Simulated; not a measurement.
# W2O4, LDA +U with spin-orbit coupling: a self-consistent calculation at fixed positions

Program: an electronic-structure code (development build), plane waves with its own PAW datasets. The cell is a known structure type with other elements put in, at an estimated volume. It was generated, and needn't be a real material.

## Input

Lengths are in Å, energies in eV and positions fractional. Keys for the starting density, mixing and convergence are left out.

```yaml
crystal:
  lattice:
    - [4.81362844, 0.0, 0.0]
    - [0.0, 4.81362844, 0.0]
    - [0.0, 0.0, 3.16424672]
  atoms:
    - { symbol: W, position: [0.0, 0.0, 0.0] }
    - { symbol: W, position: [0.5, 0.5, 0.5] }
    - { symbol: O, position: [0.304, 0.304, 0.0] }
    - { symbol: O, position: [0.696, 0.696, 0.0] }
    - { symbol: O, position: [0.804, 0.196, 0.5] }
    - { symbol: O, position: [0.196, 0.804, 0.5] }
kpoints:
  mp_grid: { grid: [4, 4, 6], shift: [0.0, 0.0, 0.0] }
magnetization:
  noncollinear: true
  spin_orbit: true
scf:
  occupations: { method: gaussian, width: 0.0152 }
hamiltonian:
  pseudopotentials: { kind: paw_fr }
  xc: lda
  hubbard:
    projectors: all-electron-ortho-atomic
    sites: [{ species: W, l: d, u_eff: 3.92 }]
basis:
  ecutwfc: 420
```

## Result

- Free energy: -22519.9470 eV per cell, -3753.3245 eV per atom (its zero depends on the PAW datasets)
- Energy extrapolated to zero smearing: -22519.9470 eV per cell
- Valence electrons: 52
- k-points at the start of the run: 24
- Spin: spinor wavefunctions, with every site's spin moment under 0.01 μB

Electrons near each atom are the smooth valence density's integral over a sphere (radii in Å: W 1.40, O 0.95). The spheres may overlap, only waves up to 11 Å⁻¹ are summed, and the values aren't ionic charges.

| Atom | Electrons |
|---|---|
| W 1 | 12.58 |
| W 2 | 12.58 |
| O 3 | 5.75 |
| O 4 | 5.75 |
| O 5 | 5.75 |
| O 6 | 5.75 |

Eigenvalues of the Hubbard occupation matrices (spin and orbital together):

- W 1 5d: 0.17 0.17 0.24 0.24 0.31 0.31 0.33 0.33 0.95 0.95
- W 2 5d: 0.17 0.17 0.24 0.24 0.31 0.31 0.33 0.33 0.95 0.95

Long-wave Fourier components of the smooth valence density, as its integral over the cell times exp(-iG·r), in electrons:

| h k l | d, Å | Re | Im |
|---|---|---|---|
| 1 1 0 | 3.404 | 18.3 | 0.00 |
| 1 -1 0 | 3.404 | 18.3 | 0.00 |
| 0 1 1 | 2.644 | 6.98 | 0.00 |
| 0 1 -1 | 2.644 | 6.98 | 0.00 |
| 1 0 1 | 2.644 | 6.98 | 0.00 |
| 1 0 -1 | 2.644 | 6.98 | 0.00 |
| 0 2 0 | 2.407 | -0.67 | 0.00 |
| 2 0 0 | 2.407 | -0.67 | 0.00 |
| 1 1 1 | 2.317 | -12.7 | 0.00 |
| 1 1 -1 | 2.317 | -12.7 | 0.00 |
| 1 -1 1 | 2.317 | 12.7 | 0.00 |
| 1 -1 -1 | 2.317 | 12.7 | 0.00 |
| 1 2 0 | 2.153 | 8.03 | 0.00 |
| 1 -2 0 | 2.153 | -8.03 | 0.00 |

A later search on this cell and these settings reached a state 133 meV per atom lower, so the state above isn't the ground state.
